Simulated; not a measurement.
# Br4Rb2I2Pd, Hartree-Fock: a self-consistent calculation at fixed positions

Program: an electronic-structure code (development build), plane waves with its own PAW datasets. The cell is strained, with displaced atoms. It was generated, and needn't be a real material.

## Input

Lengths are in Å, energies in eV and positions fractional. Keys for the starting density, mixing and convergence are left out.

```yaml
crystal:
  lattice:
    - [-4.08572, 4.140299, 4.597957]
    - [3.911069, -4.208133, 4.498398]
    - [4.186976, 4.30939, -4.661183]
  atoms:
    - { symbol: Br, position: [0.184315, 0.206869, 0.426736] }
    - { symbol: Br, position: [0.160312, 0.749514, 0.945173] }
    - { symbol: Br, position: [0.798822, 0.764101, 0.577145] }
    - { symbol: Br, position: [0.801822, 0.224468, 0.037858] }
    - { symbol: Rb, position: [0.233114, 0.723659, 0.461302] }
    - { symbol: Rb, position: [0.762072, 0.256871, 0.539834] }
    - { symbol: I, position: [0.382894, 0.348487, 0.049615] }
    - { symbol: I, position: [0.686304, 0.690243, 0.038528] }
    - { symbol: Pd, position: [0.015694, 0.987051, 0.011292] }
kpoints:
  mp_grid: { grid: [2, 2, 2], shift: [0, 0, 0] }
magnetization:
  spin_polarized: false
scf:
  occupations: { method: fermi_dirac }
hamiltonian:
  pseudopotentials: { kind: paw }
  xc: hf
basis:
  ecutwfc: 420
```

## Result

The hybrid ran on the mesh above. Its free energy and density were then corrected to a 3×3×3 mesh, by adding the change that a PBE run showed between the two meshes.

- Free energy: -39253.4537 eV per cell, -4361.4949 eV per atom (its zero depends on the PAW datasets)
- Valence electrons: 98
- k-points at the start of the run: 8
- Spin: not polarised

Electrons near each atom are the smooth valence density's integral over a sphere (radii in Å: Br 1.40, Rb 1.40, I 1.40, Pd 1.40). The spheres may overlap, only waves up to 11 Å⁻¹ are summed, and the values aren't ionic charges.

| Atom | Electrons |
|---|---|
| Br 1 | 6.19 |
| Br 2 | 6.36 |
| Br 3 | 6.17 |
| Br 4 | 6.17 |
| Rb 5 | 7.44 |
| Rb 6 | 7.44 |
| I 7 | 14.95 |
| I 8 | 14.93 |
| Pd 9 | 17.28 |

Long-wave Fourier components of the smooth valence density, as its integral over the cell times exp(-iG·r), in electrons:

| h k l | d, Å | Re | Im |
|---|---|---|---|
| 0 1 -1 | 6.232 | 8.26 | 0.64 |
| 1 0 -1 | 6.165 | 4.99 | -1.13 |
| 1 0 0 | 6.144 | 9.49 | 2.97 |
| 0 1 0 | 5.930 | 3.37 | 3.08 |
| 0 0 1 | 5.915 | 30.8 | -8.27 |
| 1 -1 0 | 5.774 | 31.4 | -5.66 |
| 1 1 -1 | 4.545 | 8.97 | 3.51 |
| 1 -1 1 | 4.224 | 34.5 | -13.2 |
| 1 -1 -1 | 4.046 | 31.6 | 2.80 |
| 1 1 -2 | 3.673 | 11.8 | -0.54 |
| 2 0 -1 | 3.603 | 15.9 | -0.27 |
| 0 2 -1 | 3.540 | 9.73 | 4.50 |
| 1 1 0 | 3.539 | 13.6 | 4.35 |
| 0 1 -2 | 3.531 | 7.08 | -1.57 |

This state isn't known to be the ground state.
